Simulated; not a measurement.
# Pd5I2Bi, r2SCAN with spin-orbit coupling: a self-consistent calculation at fixed positions

Program: an electronic-structure code (development build), plane waves with its own PAW datasets. The cell is a known structure type with other elements put in, at an estimated volume. It was generated, and needn't be a real material.

## Input

Lengths are in Å, energies in eV and positions fractional. Keys for the starting density, mixing and convergence are left out.

```yaml
crystal:
  lattice:
    - [0.0, 4.165009, 0.0]
    - [4.165009, 0.0, 0.0]
    - [2.082504, 2.082504, -10.052246]
  atoms:
    - { symbol: Pd, position: [0.0, 0.0, 0.0], spin: 1, spin_axis: [0.19881, 0.19881, -0.95966] }
    - { symbol: I, position: [0.18277, 0.18277, 0.63446] }
    - { symbol: I, position: [0.81723, 0.81723, 0.36554] }
    - { symbol: Pd, position: [0.58894, 0.08894, 0.82212], spin: 1, spin_axis: [0.19881, 0.19881, -0.95966] }
    - { symbol: Pd, position: [0.08894, 0.58894, 0.82212], spin: 1, spin_axis: [0.19881, 0.19881, -0.95966] }
    - { symbol: Pd, position: [0.41106, 0.91106, 0.17788], spin: 1, spin_axis: [0.19881, 0.19881, -0.95966] }
    - { symbol: Pd, position: [0.91106, 0.41106, 0.17788], spin: 1, spin_axis: [0.19881, 0.19881, -0.95966] }
    - { symbol: Bi, position: [0.5, 0.5, 0.0] }
kpoints:
  mp_grid: { grid: [5, 5, 2], shift: [0.5, 0.5, 0.5] }
magnetization:
  noncollinear: true
  spin_orbit: true
scf:
  occupations: { method: fermi_dirac }
hamiltonian:
  pseudopotentials: { kind: paw_fr }
  xc: r2scan
basis:
  ecutwfc: 500
```

## Result

- Free energy: -62302.9361 eV per cell, -7787.8670 eV per atom (its zero depends on the PAW datasets)
- Energy extrapolated to zero smearing: -62302.8477 eV per cell
- Valence electrons: 139
- k-points at the start of the run: 15
- Spin: spinor wavefunctions, with every site's spin moment under 0.01 μB

Electrons near each atom are the smooth valence density's integral over a sphere (radii in Å: Pd 1.40, I 1.40, Bi 1.40). The spheres may overlap, only waves up to 11 Å⁻¹ are summed, and the values aren't ionic charges.

| Atom | Electrons |
|---|---|
| Pd 1 | 17.45 |
| I 2 | 15.09 |
| I 3 | 15.09 |
| Pd 4 | 17.36 |
| Pd 5 | 17.36 |
| Pd 6 | 17.36 |
| Pd 7 | 17.36 |
| Bi 8 | 13.06 |

Long-wave Fourier components of the smooth valence density, as its integral over the cell times exp(-iG·r), in electrons:

| h k l | d, Å | Re | Im |
|---|---|---|---|
| 0 0 1 | 10.052 | 40.1 | 0.00 |
| 0 0 2 | 5.026 | -14.0 | 0.00 |
| 0 1 0 | 4.078 | 14.1 | 0.00 |
| 1 0 0 | 4.078 | 14.1 | 0.00 |
| 0 1 1 | 4.078 | 14.1 | 0.00 |
| 1 0 1 | 4.078 | 14.1 | 0.00 |
| 0 1 -1 | 3.538 | -17.9 | 0.00 |
| 1 0 -1 | 3.538 | -17.9 | 0.00 |
| 0 1 2 | 3.538 | -17.9 | 0.00 |
| 1 0 2 | 3.538 | -17.9 | 0.00 |
| 0 0 3 | 3.351 | -9.90 | 0.00 |
| 1 -1 0 | 2.945 | -7.01 | 0.00 |
| 1 1 1 | 2.945 | -7.02 | 0.00 |
| 0 1 -2 | 2.893 | 20.5 | 0.00 |

This state isn't known to be the ground state.
